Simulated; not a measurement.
# O6La2V2, r2SCAN +U: a self-consistent calculation at fixed positions

Program: an electronic-structure code (development build), plane waves with its own PAW datasets. The cell matches entry 4124856 of the Crystallography Open Database, at 1.015 times its volume per atom.

## Input

Lengths are in Å, energies in eV and positions fractional. Keys for the starting density, mixing and convergence are left out.

```yaml
crystal:
  lattice:
    - [3.92960694, 0.0, 0.0]
    - [0.0, 7.85921389, 0.0]
    - [0.0, 0.0, 3.92960694]
  atoms:
    - { symbol: O, position: [0.5, 0.25, 0.0] }
    - { symbol: O, position: [0.5, 0.75, 0.0] }
    - { symbol: O, position: [0.0, 0.25, 0.5] }
    - { symbol: O, position: [0.0, 0.75, 0.5] }
    - { symbol: O, position: [0.5, 0.0, 0.5] }
    - { symbol: O, position: [0.5, 0.5, 0.5] }
    - { symbol: La, position: [0.0, 0.0, 0.0] }
    - { symbol: La, position: [0.0, 0.5, 0.0] }
    - { symbol: V, position: [0.5, 0.25, 0.5], spin: 2.0 }
    - { symbol: V, position: [0.5, 0.75, 0.5], spin: -2.0 }
kpoints:
  mp_grid: { grid: [5, 3, 5], shift: [0.0, 0.0, 0.0] }
magnetization:
  spin_polarized: true
scf:
  occupations: { method: fermi_dirac, width: 0.0198 }
hamiltonian:
  pseudopotentials: { kind: paw }
  xc: r2scan
  hubbard:
    projectors: all-electron-ortho-atomic
    sites: [{ species: V, l: d, u_eff: 1.51 }]
basis:
  ecutwfc: 500
```

## Result

- Free energy: -21789.5434 eV per cell, -2178.9543 eV per atom (its zero depends on the PAW datasets)
- Energy extrapolated to zero smearing: -21789.5434 eV per cell
- Valence electrons: 84
- k-points at the start of the run: 38 (the crystal's symmetry wasn't imposed)
- Spin: collinear
- Total spin moment of the cell: about 0.0 μB

Electrons near each atom are the smooth valence density's integral over a sphere (radii in Å: O 0.95, La 1.40, V 1.40). The spheres may overlap, only waves up to 11 Å⁻¹ are summed, and the values aren't ionic charges. The spin moments are the program's own, from other spheres that don't overlap.

| Atom | Electrons | Spin moment, μB |
|---|---|---|
| O 1 | 5.78 | 0.01 |
| O 2 | 5.78 | -0.01 |
| O 3 | 5.78 | 0.01 |
| O 4 | 5.78 | -0.01 |
| O 5 | 5.78 | 0.00 |
| O 6 | 5.78 | 0.00 |
| La 7 | 8.04 | 0.00 |
| La 8 | 8.04 | 0.00 |
| V 9 | 13.19 | 1.46 |
| V 10 | 13.19 | -1.46 |

Long-wave Fourier components of the smooth valence density, as the integral over the cell of the density times exp(-iG·r), in electrons:

| h k l | d, Å | Re | Im |
|---|---|---|---|
| 0 2 0 | 3.930 | -18.3 | 0.00 |
| 0 0 1 | 3.930 | -18.2 | 0.00 |
| 1 0 0 | 3.930 | -18.2 | 0.00 |
| 0 1 1 | 3.515 | 0.00 | -0.04 |
| 0 1 -1 | 3.515 | 0.00 | 0.04 |
| 0 2 1 | 2.779 | 13.9 | 0.00 |
| 0 2 -1 | 2.779 | 13.9 | 0.00 |
| 1 2 0 | 2.779 | 13.8 | 0.00 |
| 1 -2 0 | 2.779 | 14.0 | 0.00 |
| 1 0 1 | 2.779 | 13.9 | 0.00 |
| 1 0 -1 | 2.779 | 13.9 | 0.00 |
| 1 1 1 | 2.620 | 0.00 | -0.05 |
| 1 1 -1 | 2.620 | 0.00 | 0.05 |
| 1 -1 1 | 2.620 | 0.00 | 0.09 |

This state isn't known to be the ground state.
